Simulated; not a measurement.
# As2I6, PBE: a self-consistent calculation at fixed positions

Program: an electronic-structure code (development build), plane waves with its own PAW datasets. The cell is disordered. It was generated, and needn't be a real material.

## Input

Lengths are in Å, energies in eV and positions fractional. Keys for the starting density, mixing and convergence are left out.

```yaml
crystal:
  lattice:
    - [6.138635, 1.477999, -0.900705]
    - [0.008541, 7.87738, 0.393884]
    - [0.60216, 0.859939, 7.479213]
  atoms:
    - { symbol: As, position: [0.74651, 0.161964, 0.221258] }
    - { symbol: As, position: [0.19527, 0.339416, 0.987829] }
    - { symbol: I, position: [0.537874, 0.610622, 0.251652] }
    - { symbol: I, position: [0.982631, 0.780109, 0.045476] }
    - { symbol: I, position: [0.118057, 0.801453, 0.552053] }
    - { symbol: I, position: [0.495125, 0.021826, 0.755634] }
    - { symbol: I, position: [0.098501, 0.363455, 0.443322] }
    - { symbol: I, position: [0.651461, 0.453634, 0.741244] }
kpoints:
  mp_grid: { grid: [3, 3, 3], shift: [0.0, 0.5, 0.5] }
magnetization:
  spin_polarized: false
scf:
  occupations: { method: fermi_dirac }
  lower_state_search: "off"
hamiltonian:
  pseudopotentials: { kind: paw }
  xc: pbe
basis:
  ecutwfc: 420
```

## Result

- Free energy: -54783.5601 eV per cell, -6847.9450 eV per atom (its zero depends on the PAW datasets)
- Energy extrapolated to zero smearing: -54783.3443 eV per cell
- Valence electrons: 132
- k-points at the start of the run: 14
- Spin: not polarised

Electrons near each atom are the smooth valence density's integral over a sphere (radii in Å: As 1.40, I 1.40). The spheres may overlap, only waves up to 11 Å⁻¹ are summed, and the values aren't ionic charges.

| Atom | Electrons |
|---|---|
| As 1 | 13.28 |
| As 2 | 13.28 |
| I 3 | 14.89 |
| I 4 | 14.88 |
| I 5 | 14.90 |
| I 6 | 14.88 |
| I 7 | 14.88 |
| I 8 | 14.89 |

Long-wave Fourier components of the smooth valence density, as its integral over the cell times exp(-iG·r), in electrons:

| h k l | d, Å | Re | Im |
|---|---|---|---|
| 0 1 0 | 7.564 | -13.7 | -1.89 |
| 0 0 1 | 7.429 | 1.45 | -1.83 |
| 1 0 0 | 6.196 | 4.07 | -1.09 |
| 0 1 1 | 5.840 | 3.87 | 6.30 |
| 1 1 0 | 5.463 | 3.63 | 8.77 |
| 1 0 -1 | 4.948 | -9.00 | 19.7 |
| 0 1 -1 | 4.887 | 1.67 | -9.87 |
| 1 0 1 | 4.589 | 3.48 | -4.60 |
| 1 1 1 | 4.532 | -6.09 | 0.28 |
| 1 -1 0 | 4.321 | -2.54 | -4.63 |
| 1 1 -1 | 4.280 | -11.7 | 26.6 |
| 1 -1 -1 | 4.014 | -15.0 | 9.71 |
| 0 2 0 | 3.782 | -8.69 | 15.0 |
| 0 0 2 | 3.715 | -6.48 | -8.26 |

This state isn't known to be the ground state.
